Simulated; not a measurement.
# Ga2Ho, PBE: a self-consistent calculation at fixed positions

Program: an electronic-structure code (development build), plane waves with its own PAW datasets. The cell is a known structure type with other elements put in, then strained and with its atoms displaced. It was generated, and needn't be a real material.

## Input

Lengths are in Å, energies in eV and positions fractional. Keys for the starting density, mixing and convergence are left out.

```yaml
crystal:
  lattice:
    - [2.151778, 3.757852, -0.031938]
    - [-2.111146, 3.734393, -0.011317]
    - [-0.019968, -0.024182, 4.166517]
  atoms:
    - { symbol: Ga, position: [0.369385, 0.329064, 0.537906] }
    - { symbol: Ga, position: [0.711488, 0.600173, 0.489898] }
    - { symbol: Ho, position: [0.975205, 0.010498, 0.98146] }
kpoints:
  mp_grid: { grid: [5, 5, 4], shift: [0.0, 0.0, 0.5] }
magnetization:
  spin_polarized: true
scf:
  occupations: { method: fermi_dirac, width: 0.0145 }
hamiltonian:
  pseudopotentials: { kind: paw }
  xc: pbe
basis:
  ecutwfc: 420
```

## Result

- Free energy: -18886.7166 eV per cell, -6295.5722 eV per atom (its zero depends on the PAW datasets)
- Energy extrapolated to zero smearing: -18886.7139 eV per cell
- Valence electrons: 47
- k-points at the start of the run: 50
- Spin: collinear
- Total spin moment of the cell: about 3.6 μB

Electrons near each atom are the smooth valence density's integral over a sphere (radii in Å: Ga 1.40, Ho 1.40). The spheres may overlap, only waves up to 11 Å⁻¹ are summed, and the values aren't ionic charges. The spin moments are the program's own, from other spheres that don't overlap.

| Atom | Electrons | Spin moment, μB |
|---|---|---|
| Ga 1 | 12.25 | 0.00 |
| Ga 2 | 12.24 | 0.00 |
| Ho 3 | 18.82 | 3.58 |

Long-wave Fourier components of the smooth valence density, as its integral over the cell times exp(-iG·r), in electrons:

| h k l | d, Å | Re | Im |
|---|---|---|---|
| 0 0 1 | 4.166 | -4.71 | 3.73 |
| 1 1 0 | 3.746 | 8.24 | 1.61 |
| 1 0 0 | 3.722 | 5.78 | 4.84 |
| 0 1 0 | 3.688 | 2.22 | -3.96 |
| 1 1 -1 | 2.801 | 21.3 | 0.13 |
| 1 0 -1 | 2.795 | 18.6 | -0.48 |
| 1 1 1 | 2.770 | 15.9 | 2.19 |
| 0 1 1 | 2.765 | 25.8 | 2.44 |
| 0 1 -1 | 2.758 | 21.3 | 0.55 |
| 1 0 1 | 2.757 | 22.0 | -0.11 |
| 2 1 0 | 2.165 | 23.8 | -1.57 |
| 1 2 0 | 2.144 | 23.5 | 2.81 |
| 1 -1 0 | 2.131 | 22.4 | -4.25 |
| 0 0 2 | 2.083 | 23.0 | -0.11 |

This state isn't known to be the ground state. An open f shell has many self-consistent states, and a run often ends in a higher one.
